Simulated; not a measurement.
# As2Mn2Yb, a composed functional: a self-consistent calculation at fixed positions

Program: an electronic-structure code (development build), plane waves with its own PAW datasets. The cell is strained, with displaced atoms. It was generated, and needn't be a real material.

## Input

Lengths are in Å, energies in eV and positions fractional. Keys for the starting density, mixing and convergence are left out.

```yaml
crystal:
  lattice:
    - [2.082507, 3.605345, 0.146245]
    - [-2.103476, 3.617451, 0.121718]
    - [0.040418, 0.254944, 7.002239]
  atoms:
    - { symbol: As, position: [0.338645, 0.316505, 0.264473] }
    - { symbol: As, position: [0.687973, 0.701581, 0.763974] }
    - { symbol: Mn, position: [0.321069, 0.311003, 0.621941] }
    - { symbol: Mn, position: [0.655693, 0.645051, 0.379241] }
    - { symbol: Yb, position: [0.002381, 0.985237, 0.994128] }
kpoints:
  mp_grid: { grid: [3, 3, 2], shift: [0, 0, 0] }
magnetization:
  spin_polarized: false
scf:
  occupations: { method: methfessel_paxton, width: 0.0195 }
hamiltonian:
  pseudopotentials: { kind: paw }
  xc: { exchange: pbesol, correlation: pbesol, exx: { coeff: 0.141 } }
basis:
  ecutwfc: 420
```

## Result

The hybrid ran on the mesh above. Its free energy and density were then corrected to a 5×5×3 mesh, by adding the change that a PBEsol run showed between the two meshes.

- Free energy: -31078.0231 eV per cell, -6215.6046 eV per atom (its zero depends on the PAW datasets)
- Valence electrons: 84
- k-points at the start of the run: 10
- Spin: not polarised

Electrons near each atom are the smooth valence density's integral over a sphere (radii in Å: As 1.40, Mn 1.40, Yb 1.40). The spheres may overlap, only waves up to 11 Å⁻¹ are summed, and the values aren't ionic charges.

| Atom | Electrons |
|---|---|
| As 1 | 14.19 |
| As 2 | 14.21 |
| Mn 3 | 14.32 |
| Mn 4 | 14.26 |
| Yb 5 | 22.08 |

Long-wave Fourier components of the smooth valence density, as its integral over the cell times exp(-iG·r), in electrons:

| h k l | d, Å | Re | Im |
|---|---|---|---|
| 0 0 1 | 6.988 | 1.84 | 0.90 |
| 0 1 0 | 3.630 | -1.16 | 0.60 |
| 1 0 0 | 3.610 | -3.41 | -0.21 |
| 1 1 0 | 3.604 | -8.17 | 1.12 |
| 0 0 2 | 3.494 | -2.90 | 5.26 |
| 1 1 1 | 3.304 | 27.7 | -2.71 |
| 1 0 1 | 3.270 | 19.5 | 5.08 |
| 0 1 1 | 3.257 | 18.2 | 7.93 |
| 0 1 -1 | 3.187 | 31.4 | 0.84 |
| 1 0 -1 | 3.147 | 30.2 | -1.18 |
| 1 1 -1 | 3.111 | 21.5 | 5.77 |
| 1 1 2 | 2.606 | 42.0 | 1.67 |
| 1 0 2 | 2.572 | 6.35 | -2.35 |
| 0 1 2 | 2.551 | 4.50 | -1.17 |

This state isn't known to be the ground state.
